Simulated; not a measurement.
# O4C4H2Li2, a composed functional: a self-consistent calculation at fixed positions

Program: an electronic-structure code (development build), plane waves with its own PAW datasets. The cell is a slab in vacuum. It was generated, and needn't be a real material.

## Input

Lengths are in Å, energies in eV and positions fractional. Keys for the starting density, mixing and convergence are left out.

```yaml
crystal:
  lattice:
    - [3.354131, 0.0, 0.0]
    - [0.244684, -7.468386, 0.0]
    - [0.0, 0.0, 20.03734838]
  atoms:
    - { symbol: O, position: [0.981082, 0.772088, 0.45220159] }
    - { symbol: O, position: [0.273716, 0.385026, 0.54166245] }
    - { symbol: O, position: [0.793079, 0.753051, 0.56411361] }
    - { symbol: O, position: [0.464753, 0.380232, 0.43539126] }
    - { symbol: C, position: [0.909483, 0.838884, 0.50830395] }
    - { symbol: C, position: [0.311116, 0.318235, 0.49208565] }
    - { symbol: C, position: [0.08463, 0.024003, 0.52311188] }
    - { symbol: C, position: [0.196045, 0.11484, 0.47493948] }
    - { symbol: H, position: [0.068478, 0.069989, 0.57082567] }
    - { symbol: H, position: [0.191188, 0.088674, 0.42548878] }
    - { symbol: Li, position: [0.493902, 0.649566, 0.42420783] }
    - { symbol: Li, position: [0.782472, 0.505863, 0.57579217] }
kpoints:
  mp_grid: { grid: [5, 3, 1], shift: [0.0, 0.0, 0.0] }
magnetization:
  spin_polarized: false
scf:
  occupations: { method: fermi_dirac }
  lower_state_search: "off"
hamiltonian:
  pseudopotentials: { kind: paw }
  xc: { exchange: { rpw86: 0.16, rpbe: 0.84 }, correlation: lyp }
efield:
  axis: 3
  dipole_correction: true
  amplitude: 0.023
basis:
  ecutwfc: 420
```

## Result

- Free energy: -3736.2911 eV per cell, -311.3576 eV per atom (its zero depends on the PAW datasets)
- Energy extrapolated to zero smearing: -3736.2911 eV per cell
- Valence electrons: 48
- k-points at the start of the run: 8
- Spin: not polarised

Electrons near each atom are the smooth valence density's integral over a sphere (radii in Å: O 0.95, C 1.06, H 0.66, Li 1.40). The spheres may overlap, only waves up to 11 Å⁻¹ are summed, and the values aren't ionic charges.

| Atom | Electrons |
|---|---|
| O 1 | 6.00 |
| O 2 | 6.24 |
| O 3 | 5.82 |
| O 4 | 5.84 |
| C 5 | 5.26 |
| C 6 | 5.92 |
| C 7 | 4.89 |
| C 8 | 4.81 |
| H 9 | 0.98 |
| H 10 | 0.98 |
| Li 11 | 3.04 |
| Li 12 | 3.21 |

Long-wave Fourier components of the smooth valence density, as its integral over the cell times exp(-iG·r), in electrons:

| h k l | d, Å | Re | Im |
|---|---|---|---|
| 0 0 1 | 20.037 | -45.1 | -0.32 |
| 0 0 2 | 10.019 | 37.2 | 0.55 |
| 0 1 0 | 7.468 | -3.33 | 1.85 |
| 0 1 1 | 6.998 | 1.62 | -1.24 |
| 0 1 -1 | 6.998 | 3.79 | -1.73 |
| 0 0 3 | 6.679 | -26.0 | -0.61 |
| 0 1 2 | 5.988 | 0.81 | 0.11 |
| 0 1 -2 | 5.988 | -2.80 | 0.82 |
| 0 0 4 | 5.009 | 13.6 | 0.47 |
| 0 1 3 | 4.979 | -3.30 | 1.21 |
| 0 1 -3 | 4.979 | 0.54 | 0.70 |
| 0 1 4 | 4.160 | 5.25 | -2.37 |
| 0 1 -4 | 4.160 | 2.47 | -2.52 |
| 0 0 5 | 4.008 | -2.42 | -0.18 |

This state isn't known to be the ground state.
